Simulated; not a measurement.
# Gd3Pd3Cd3, r2SCAN: a self-consistent calculation at fixed positions

Program: an electronic-structure code (development build), plane waves with its own PAW datasets. The cell is a slab in vacuum. It was generated, and needn't be a real material.

## Input

Lengths are in Å, energies in eV and positions fractional. Keys for the starting density, mixing and convergence are left out.

```yaml
crystal:
  lattice:
    - [3.913757, 0.0, 0.0]
    - [0.013144, 7.526858, 0.0]
    - [0.0, 0.0, 21.67680981]
  atoms:
    - { symbol: Gd, position: [0.994952, 0.733509, 0.42854602] }
    - { symbol: Gd, position: [0.98887, 0.844161, 0.6077687] }
    - { symbol: Gd, position: [0.983289, 0.236586, 0.48529106] }
    - { symbol: Pd, position: [0.003622, 0.441598, 0.60787588] }
    - { symbol: Pd, position: [0.478647, 0.943636, 0.50854684] }
    - { symbol: Pd, position: [0.511453, 0.450145, 0.40667441] }
    - { symbol: Cd, position: [0.479485, 0.556736, 0.52985646] }
    - { symbol: Cd, position: [0.503161, 0.184072, 0.60477403] }
    - { symbol: Cd, position: [0.503364, 0.06334, 0.39212412] }
kpoints:
  mp_grid: { grid: [5, 3, 1], shift: [0.5, 0.0, 0.0] }
magnetization:
  spin_polarized: false
scf:
  occupations: { method: fermi_dirac }
hamiltonian:
  pseudopotentials: { kind: paw }
  xc: r2scan
efield:
  axis: 3
  dipole_correction: true
basis:
  ecutwfc: 500
```

## Result

- Free energy: -73778.7714 eV per cell, -8197.6413 eV per atom (its zero depends on the PAW datasets)
- Energy extrapolated to zero smearing: -73778.5559 eV per cell
- Valence electrons: 168
- k-points at the start of the run: 8
- Spin: not polarised

Electrons near each atom are the smooth valence density's integral over a sphere (radii in Å: Gd 1.40, Pd 1.40, Cd 1.40). The spheres may overlap, only waves up to 11 Å⁻¹ are summed, and the values aren't ionic charges.

| Atom | Electrons |
|---|---|
| Gd 1 | 15.85 |
| Gd 2 | 15.83 |
| Gd 3 | 15.87 |
| Pd 4 | 17.28 |
| Pd 5 | 17.43 |
| Pd 6 | 17.28 |
| Cd 7 | 18.90 |
| Cd 8 | 18.84 |
| Cd 9 | 18.80 |

Long-wave Fourier components of the smooth valence density, as its integral over the cell times exp(-iG·r), in electrons:

| h k l | d, Å | Re | Im |
|---|---|---|---|
| 0 0 1 | 21.677 | -145 | 7.43 |
| 0 0 2 | 10.838 | 85.8 | -9.95 |
| 0 1 0 | 7.527 | -0.04 | -9.97 |
| 0 0 3 | 7.226 | -18.0 | 6.00 |
| 0 1 1 | 7.110 | 3.24 | 3.68 |
| 0 1 -1 | 7.110 | -1.64 | 10.4 |
| 0 1 2 | 6.182 | -6.27 | 4.97 |
| 0 1 -2 | 6.182 | 1.73 | -4.89 |
| 0 0 4 | 5.419 | -31.0 | 1.64 |
| 0 1 3 | 5.213 | 6.69 | -11.3 |
| 0 1 -3 | 5.213 | -1.29 | -3.00 |
| 0 1 4 | 4.398 | -2.75 | 12.4 |
| 0 1 -4 | 4.398 | 1.40 | 8.03 |
| 0 0 5 | 4.335 | 46.1 | -7.86 |

This state isn't known to be the ground state.
